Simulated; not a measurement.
# Hg4O8, r2SCAN: a self-consistent calculation at fixed positions

Program: an electronic-structure code (development build), plane waves with its own PAW datasets. The cell is strained, with displaced atoms. It was generated, and needn't be a real material.

## Input

Lengths are in Å, energies in eV and positions fractional. Keys for the starting density, mixing and convergence are left out.

```yaml
crystal:
  lattice:
    - [4.605196, 5.581593, -0.014851]
    - [1.157207, -2.80151, 3.42584]
    - [3.430897, -2.766087, -3.388466]
  atoms:
    - { symbol: Hg, position: [0.001535, 0.001642, 0.001644] }
    - { symbol: Hg, position: [0.99434, 0.494734, 0.493607] }
    - { symbol: Hg, position: [0.495794, 0.001673, 0.007788] }
    - { symbol: Hg, position: [0.507491, 0.510942, 0.49861] }
    - { symbol: O, position: [0.240558, 0.886524, 0.596424] }
    - { symbol: O, position: [0.23698, 0.375423, 0.10519] }
    - { symbol: O, position: [0.734868, 0.878231, 0.607105] }
    - { symbol: O, position: [0.733422, 0.379178, 0.094197] }
    - { symbol: O, position: [0.263626, 0.630542, 0.910142] }
    - { symbol: O, position: [0.267734, 0.140071, 0.396957] }
    - { symbol: O, position: [0.761314, 0.612726, 0.895348] }
    - { symbol: O, position: [0.768427, 0.11016, 0.401377] }
kpoints:
  mp_grid: { grid: [3, 4, 3], shift: [0.5, 0.5, 0.0] }
magnetization:
  spin_polarized: false
scf:
  occupations: { method: fermi_dirac }
  lower_state_search: "off"
hamiltonian:
  pseudopotentials: { kind: paw }
  xc: r2scan
basis:
  ecutwfc: 500
```

## Result

- Free energy: -59836.6164 eV per cell, -4986.3847 eV per atom (its zero depends on the PAW datasets)
- Energy extrapolated to zero smearing: -59836.6102 eV per cell
- Valence electrons: 128
- k-points at the start of the run: 18
- Spin: not polarised

Electrons near each atom are the smooth valence density's integral over a sphere (radii in Å: Hg 1.40, O 0.95). The spheres may overlap, only waves up to 11 Å⁻¹ are summed, and the values aren't ionic charges.

| Atom | Electrons |
|---|---|
| Hg 1 | 18.50 |
| Hg 2 | 18.51 |
| Hg 3 | 18.57 |
| Hg 4 | 18.57 |
| O 5 | 5.51 |
| O 6 | 5.55 |
| O 7 | 5.60 |
| O 8 | 5.61 |
| O 9 | 5.56 |
| O 10 | 5.55 |
| O 11 | 5.59 |
| O 12 | 5.59 |

Long-wave Fourier components of the smooth valence density, as the integral over the cell of the density times exp(-iG·r), in electrons:

| h k l | d, Å | Re | Im |
|---|---|---|---|
| 1 0 0 | 6.872 | -0.37 | 0.80 |
| 0 0 1 | 5.559 | 0.21 | -1.93 |
| 1 0 1 | 4.348 | -1.11 | -1.75 |
| 0 1 0 | 4.344 | 0.10 | -0.14 |
| 1 -1 0 | 4.336 | 0.62 | -0.17 |
| 1 0 -1 | 4.296 | 0.97 | -1.77 |
| 0 1 1 | 3.436 | 17.7 | -0.36 |
| 2 0 0 | 3.436 | 17.9 | 0.55 |
| 1 -1 -1 | 3.419 | -1.47 | -1.81 |
| 1 -1 1 | 3.418 | -0.22 | -0.94 |
| 0 1 -1 | 3.410 | 48.5 | -0.63 |
| 1 1 0 | 3.242 | -0.46 | -2.99 |
| 2 -1 0 | 3.232 | -0.22 | 0.92 |
| 2 0 1 | 2.939 | 0.14 | -1.35 |

This state isn't known to be the ground state.
